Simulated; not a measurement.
# Ho10Rh6, r2SCAN +U: a self-consistent calculation at fixed positions

Program: an electronic-structure code (development build), plane waves with its own PAW datasets. The cell matches entry 1522407 of the Crystallography Open Database, at 0.994 times its volume per atom.

## Input

Lengths are in Å, energies in eV and positions fractional. Keys for the starting density, mixing and convergence are left out.

```yaml
crystal:
  lattice:
    - [8.08401741, 0.0, 0.0]
    - [-4.04200871, 7.00096867, 0.0]
    - [0.0, 0.0, 6.32449609]
  atoms:
    - { symbol: Ho, position: [0.3333, 0.6667, 0.0], spin: 4.0 }
    - { symbol: Ho, position: [0.6666, 0.3333, 0.5], spin: 4.0 }
    - { symbol: Ho, position: [0.6667, 0.3333, 0.0], spin: 4.0 }
    - { symbol: Ho, position: [0.3334, 0.6667, 0.5], spin: 4.0 }
    - { symbol: Rh, position: [0.599, 0.0, 0.25], spin: -1.0 }
    - { symbol: Rh, position: [0.599, 0.599, 0.75], spin: -1.0 }
    - { symbol: Rh, position: [0.0, 0.599, 0.25], spin: -1.0 }
    - { symbol: Rh, position: [0.401, 0.0, 0.75], spin: -1.0 }
    - { symbol: Rh, position: [0.401, 0.401, 0.25], spin: -1.0 }
    - { symbol: Rh, position: [0.0, 0.401, 0.75], spin: -1.0 }
    - { symbol: Ho, position: [0.2457, 0.0, 0.25], spin: 4.0 }
    - { symbol: Ho, position: [0.2457, 0.2457, 0.75], spin: 4.0 }
    - { symbol: Ho, position: [0.0, 0.2457, 0.25], spin: 4.0 }
    - { symbol: Ho, position: [0.7543, 0.0, 0.75], spin: 4.0 }
    - { symbol: Ho, position: [0.7543, 0.7543, 0.25], spin: 4.0 }
    - { symbol: Ho, position: [0.0, 0.7543, 0.75], spin: 4.0 }
kpoints:
  mp_grid: { grid: [3, 3, 3], shift: [0.0, 0.0, 0.0] }
magnetization:
  spin_polarized: true
scf:
  occupations: { method: fermi_dirac }
hamiltonian:
  pseudopotentials: { kind: paw }
  xc: r2scan
  hubbard:
    projectors: all-electron-ortho-atomic
    sites:
      - { species: Ho, l: f, u_eff: 4.34 }
      - { species: Rh, l: d, u_eff: 3.62 }
basis:
  ecutwfc: 500
```

## Result

- Free energy: -151808.2595 eV per cell, -9488.0162 eV per atom (its zero depends on the PAW datasets)
- Energy extrapolated to zero smearing: -151808.1028 eV per cell
- Valence electrons: 312
- k-points at the start of the run: 14 (the crystal's symmetry wasn't imposed)
- Spin: collinear

Electrons near each atom are the smooth valence density's integral over a sphere (radii in Å: Ho 1.40, Rh 1.40). The spheres may overlap, only waves up to 11 Å⁻¹ are summed, and the values aren't ionic charges. The spin moments are the program's own, from other spheres that don't overlap.

| Atom | Electrons | Spin moment, μB |
|---|---|---|
| Ho 1 | 18.87 | 4.11 |
| Ho 2 | 18.87 | 4.11 |
| Ho 3 | 18.87 | 4.11 |
| Ho 4 | 18.87 | 4.11 |
| Rh 5 | 16.48 | -0.09 |
| Rh 6 | 16.48 | -0.09 |
| Rh 7 | 16.48 | -0.09 |
| Rh 8 | 16.48 | -0.09 |
| Rh 9 | 16.48 | -0.08 |
| Rh 10 | 16.48 | -0.08 |
| Ho 11 | 18.77 | 4.08 |
| Ho 12 | 18.77 | 4.08 |
| Ho 13 | 18.77 | 4.08 |
| Ho 14 | 18.77 | 4.08 |
| Ho 15 | 18.77 | 4.08 |
| Ho 16 | 18.77 | 4.08 |

Long-wave Fourier components of the smooth valence density, as its integral over the cell times exp(-iG·r), in electrons:

| h k l | d, Å | Re | Im |
|---|---|---|---|
| 0 1 0 | 7.001 | -17.5 | 0.00 |
| 1 -1 0 | 7.001 | -17.5 | 0.00 |
| 1 0 0 | 7.001 | -17.5 | 0.00 |
| 1 -2 0 | 4.042 | -0.87 | 0.00 |
| 1 1 0 | 4.042 | -0.87 | 0.00 |
| 2 -1 0 | 4.042 | -0.87 | 0.00 |
| 0 2 0 | 3.501 | -18.8 | -0.01 |
| 2 -2 0 | 3.501 | -18.8 | 0.00 |
| 2 0 0 | 3.501 | -18.8 | 0.00 |
| 1 -2 1 | 3.406 | -5.84 | 0.00 |
| 1 -2 -1 | 3.406 | 5.83 | 0.00 |
| 1 1 1 | 3.406 | -5.83 | 0.00 |
| 1 1 -1 | 3.406 | 5.83 | 0.00 |
| 2 -1 1 | 3.406 | 5.83 | 0.00 |

This state isn't known to be the ground state. An open f shell has many self-consistent states, and a run often ends in a higher one.
